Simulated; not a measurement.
# Cs2Co2Cl6, r2SCAN +U: a self-consistent calculation at fixed positions

Program: an electronic-structure code (development build), plane waves with its own PAW datasets. The cell is a slab in vacuum. It was generated, and needn't be a real material.

## Input

Lengths are in Å, energies in eV and positions fractional. Keys for the starting density, mixing and convergence are left out.

```yaml
crystal:
  lattice:
    - [7.000967, 0.0, 0.0]
    - [-3.485645, -6.061327, 0.0]
    - [0.0, 0.0, 21.66768853]
  atoms:
    - { symbol: Cs, position: [0.686848, 0.331556, 0.53397461] }
    - { symbol: Cs, position: [0.331808, 0.673395, 0.40134883] }
    - { symbol: Co, position: [0.029724, 0.006732, 0.60771081], spin: 3.0 }
    - { symbol: Co, position: [0.028607, 0.022612, 0.46157786], spin: -3.0 }
    - { symbol: Cl, position: [0.854108, 0.150396, 0.39228919] }
    - { symbol: Cl, position: [0.17073, 0.316573, 0.53571919] }
    - { symbol: Cl, position: [0.290467, 0.146594, 0.39842623] }
    - { symbol: Cl, position: [0.177367, 0.864928, 0.53720993] }
    - { symbol: Cl, position: [0.848444, 0.681367, 0.39230248] }
    - { symbol: Cl, position: [0.705691, 0.856481, 0.53057345] }
kpoints:
  mp_grid: { grid: [3, 3, 1], shift: [0.5, 0.0, 0.0] }
magnetization:
  spin_polarized: true
scf:
  occupations: { method: fermi_dirac }
hamiltonian:
  pseudopotentials: { kind: paw }
  xc: r2scan
  hubbard:
    projectors: all-electron-ortho-atomic
    sites: [{ species: Co, l: d, u_eff: 3.32 }]
efield:
  axis: 3
  dipole_correction: true
  amplitude: 0.236
basis:
  ecutwfc: 500
```

## Result

- Free energy: -28145.9246 eV per cell, -2814.5925 eV per atom (its zero depends on the PAW datasets)
- Energy extrapolated to zero smearing: -28145.8559 eV per cell
- Valence electrons: 94
- k-points at the start of the run: 5
- Spin: collinear
- Total spin moment of the cell: about 0.0 μB

Electrons near each atom are the smooth valence density's integral over a sphere (radii in Å: Cs 1.40, Co 1.39, Cl 1.28). The spheres may overlap, only waves up to 11 Å⁻¹ are summed, and the values aren't ionic charges. The spin moments are the program's own, from other spheres that don't overlap.

| Atom | Electrons | Spin moment, μB |
|---|---|---|
| Cs 1 | 6.69 | 0.00 |
| Cs 2 | 6.69 | 0.00 |
| Co 3 | 16.00 | 2.07 |
| Co 4 | 16.40 | -2.44 |
| Cl 5 | 6.18 | 0.10 |
| Cl 6 | 6.28 | -0.01 |
| Cl 7 | 6.30 | 0.05 |
| Cl 8 | 6.28 | -0.01 |
| Cl 9 | 6.15 | 0.14 |
| Cl 10 | 6.24 | 0.01 |

Long-wave Fourier components of the smooth valence density, as its integral over the cell times exp(-iG·r), in electrons:

| h k l | d, Å | Re | Im |
|---|---|---|---|
| 0 0 1 | 21.668 | -81.9 | -5.28 |
| 0 0 2 | 10.834 | 51.3 | 7.09 |
| 0 0 3 | 7.223 | -16.0 | -4.53 |
| 1 0 0 | 6.069 | 34.0 | -6.25 |
| 0 1 0 | 6.061 | 34.3 | -3.16 |
| 1 -1 0 | 6.056 | 32.9 | -2.54 |
| 1 0 1 | 5.844 | -28.7 | 9.85 |
| 1 0 -1 | 5.844 | -30.0 | 1.01 |
| 0 1 1 | 5.837 | -28.7 | 8.42 |
| 0 1 -1 | 5.837 | -31.0 | -2.15 |
| 1 -1 1 | 5.833 | -26.4 | 7.09 |
| 1 -1 -1 | 5.833 | -30.8 | -2.77 |
| 0 0 4 | 5.417 | -10.1 | -0.26 |
| 1 0 2 | 5.295 | 17.0 | -9.08 |

This state isn't known to be the ground state.
